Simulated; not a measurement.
# Ga2B2O6, a composed functional: a self-consistent calculation at fixed positions

Program: an electronic-structure code (development build), plane waves with its own PAW datasets. The cell is strained, with displaced atoms. It was generated, and needn't be a real material.

## Input

Lengths are in Å, energies in eV and positions fractional. Keys for the starting density, mixing and convergence are left out.

```yaml
crystal:
  lattice:
    - [2.267218, 3.926995, 0.007514]
    - [-2.418206, 4.014167, -0.036852]
    - [0.09627, -2.664593, 4.651548]
  atoms:
    - { symbol: Ga, position: [0.994389, 0.003362, 0.99203] }
    - { symbol: Ga, position: [0.50021, 0.489058, 0.49518] }
    - { symbol: B, position: [0.25511, 0.245591, 0.759527] }
    - { symbol: B, position: [0.756696, 0.756244, 0.247797] }
    - { symbol: O, position: [0.5639, 0.935846, 0.750769] }
    - { symbol: O, position: [0.248568, 0.563671, 0.760033] }
    - { symbol: O, position: [0.948564, 0.247521, 0.750417] }
    - { symbol: O, position: [0.451342, 0.050437, 0.245859] }
    - { symbol: O, position: [0.756889, 0.442868, 0.255858] }
    - { symbol: O, position: [0.056105, 0.747316, 0.25546] }
kpoints:
  mp_grid: { grid: [3, 3, 3], shift: [0, 0, 0] }
magnetization:
  spin_polarized: false
scf:
  occupations: { method: fermi_dirac }
hamiltonian:
  pseudopotentials: { kind: paw }
  xc: { exchange: pbe, correlation: pbe, exx: { coeff: 0.131 } }
basis:
  ecutwfc: 420
```

## Result

The hybrid ran on the mesh above. Its free energy and density were then corrected to a 5×5×4 mesh, by adding the change that a PBE run showed between the two meshes.

- Free energy: -11288.6257 eV per cell, -1128.8626 eV per atom (its zero depends on the PAW datasets)
- Valence electrons: 68
- k-points at the start of the run: 14
- Spin: not polarised

Electrons near each atom are the smooth valence density's integral over a sphere (radii in Å: Ga 1.40, B 1.15, O 0.95). The spheres may overlap, only waves up to 11 Å⁻¹ are summed, and the values aren't ionic charges.

| Atom | Electrons |
|---|---|
| Ga 1 | 12.84 |
| Ga 2 | 12.76 |
| B 3 | 4.73 |
| B 4 | 5.08 |
| O 5 | 5.90 |
| O 6 | 5.88 |
| O 7 | 5.96 |
| O 8 | 5.93 |
| O 9 | 5.87 |
| O 10 | 5.99 |

Long-wave Fourier components of the smooth valence density, as its integral over the cell times exp(-iG·r), in electrons:

| h k l | d, Å | Re | Im |
|---|---|---|---|
| 0 0 1 | 4.641 | 0.27 | 0.18 |
| 0 1 0 | 3.912 | 0.18 | -0.28 |
| 1 0 0 | 3.829 | 0.36 | 0.69 |
| 1 1 -1 | 3.823 | -0.50 | -0.80 |
| 0 1 -1 | 3.565 | 13.7 | -0.49 |
| 1 1 0 | 3.437 | 13.2 | 0.82 |
| 1 0 -1 | 3.429 | 12.9 | -0.89 |
| 1 0 1 | 2.634 | 20.9 | 0.51 |
| 0 1 1 | 2.627 | 20.8 | 1.07 |
| 1 1 -2 | 2.626 | 21.5 | -1.14 |
| 1 2 -1 | 2.341 | 6.24 | 0.21 |
| 1 -1 0 | 2.341 | 5.95 | 0.42 |
| 0 1 -2 | 2.326 | 0.10 | -0.62 |
| 0 0 2 | 2.321 | -7.96 | 2.18 |

This state isn't known to be the ground state.
